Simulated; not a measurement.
# As4La2O6, r2SCAN: a self-consistent calculation at fixed positions

Program: an electronic-structure code (development build), plane waves with its own PAW datasets. The cell is a known structure type with other elements put in, then strained and with its atoms displaced. It was generated, and needn't be a real material.

## Input

Lengths are in Å, energies in eV and positions fractional. Keys for the starting density, mixing and convergence are left out.

```yaml
crystal:
  lattice:
    - [5.126552, -0.019148, -0.030422]
    - [-2.579859, 4.57613, -0.056139]
    - [-0.051512, -0.139501, 8.805508]
  atoms:
    - { symbol: As, position: [0.30705, 0.659062, 0.302105] }
    - { symbol: As, position: [0.660634, 0.347249, 0.278904] }
    - { symbol: As, position: [0.31973, 0.629898, 0.699935] }
    - { symbol: As, position: [0.689237, 0.336594, 0.697743] }
    - { symbol: La, position: [0.994247, 0.978871, 0.006899] }
    - { symbol: La, position: [0.004484, 0.005178, 0.502621] }
    - { symbol: O, position: [0.482028, 0.492121, 0.192729] }
    - { symbol: O, position: [0.990267, 0.499623, 0.182132] }
    - { symbol: O, position: [0.507033, 0.006699, 0.207991] }
    - { symbol: O, position: [0.49227, 0.495048, 0.814098] }
    - { symbol: O, position: [0.491292, 0.982237, 0.81114] }
    - { symbol: O, position: [0.988156, 0.495034, 0.815084] }
kpoints:
  mp_grid: { grid: [4, 4, 2], shift: [0.0, 0.0, 0.5] }
magnetization:
  spin_polarized: false
scf:
  occupations: { method: gaussian, width: 0.036 }
  lower_state_search: "off"
hamiltonian:
  pseudopotentials: { kind: paw }
  xc: r2scan
basis:
  ecutwfc: 500
```

## Result

- Free energy: -35393.6925 eV per cell, -2949.4744 eV per atom (its zero depends on the PAW datasets)
- Energy extrapolated to zero smearing: -35393.6898 eV per cell
- Valence electrons: 118
- k-points at the start of the run: 16
- Spin: not polarised

Electrons near each atom are the smooth valence density's integral over a sphere (radii in Å: As 1.40, La 1.40, O 0.95). The spheres may overlap, only waves up to 11 Å⁻¹ are summed, and the values aren't ionic charges.

| Atom | Electrons |
|---|---|
| As 1 | 15.30 |
| As 2 | 16.39 |
| As 3 | 15.33 |
| As 4 | 15.21 |
| La 5 | 8.01 |
| La 6 | 8.22 |
| O 7 | 5.98 |
| O 8 | 5.95 |
| O 9 | 5.95 |
| O 10 | 5.86 |
| O 11 | 5.74 |
| O 12 | 5.94 |

Long-wave Fourier components of the smooth valence density, as its integral over the cell times exp(-iG·r), in electrons:

| h k l | d, Å | Re | Im |
|---|---|---|---|
| 0 0 1 | 8.802 | -3.57 | -0.91 |
| 0 1 0 | 4.565 | -25.6 | -0.86 |
| 1 -1 0 | 4.484 | -21.1 | -0.24 |
| 1 0 0 | 4.455 | -17.7 | -0.97 |
| 0 0 2 | 4.401 | -49.6 | -2.30 |
| 0 1 -1 | 4.106 | 2.37 | 1.26 |
| 1 0 -1 | 4.017 | 3.15 | 0.68 |
| 1 -1 1 | 4.004 | -0.33 | -1.80 |
| 0 1 1 | 4.001 | 3.62 | -1.04 |
| 1 -1 -1 | 3.988 | 6.37 | -2.10 |
| 1 0 1 | 3.934 | 1.61 | 2.91 |
| 0 1 -2 | 3.219 | 37.7 | 0.52 |
| 1 0 -2 | 3.172 | 27.4 | 0.71 |
| 1 -1 2 | 3.149 | 30.4 | 0.39 |

This state isn't known to be the ground state.
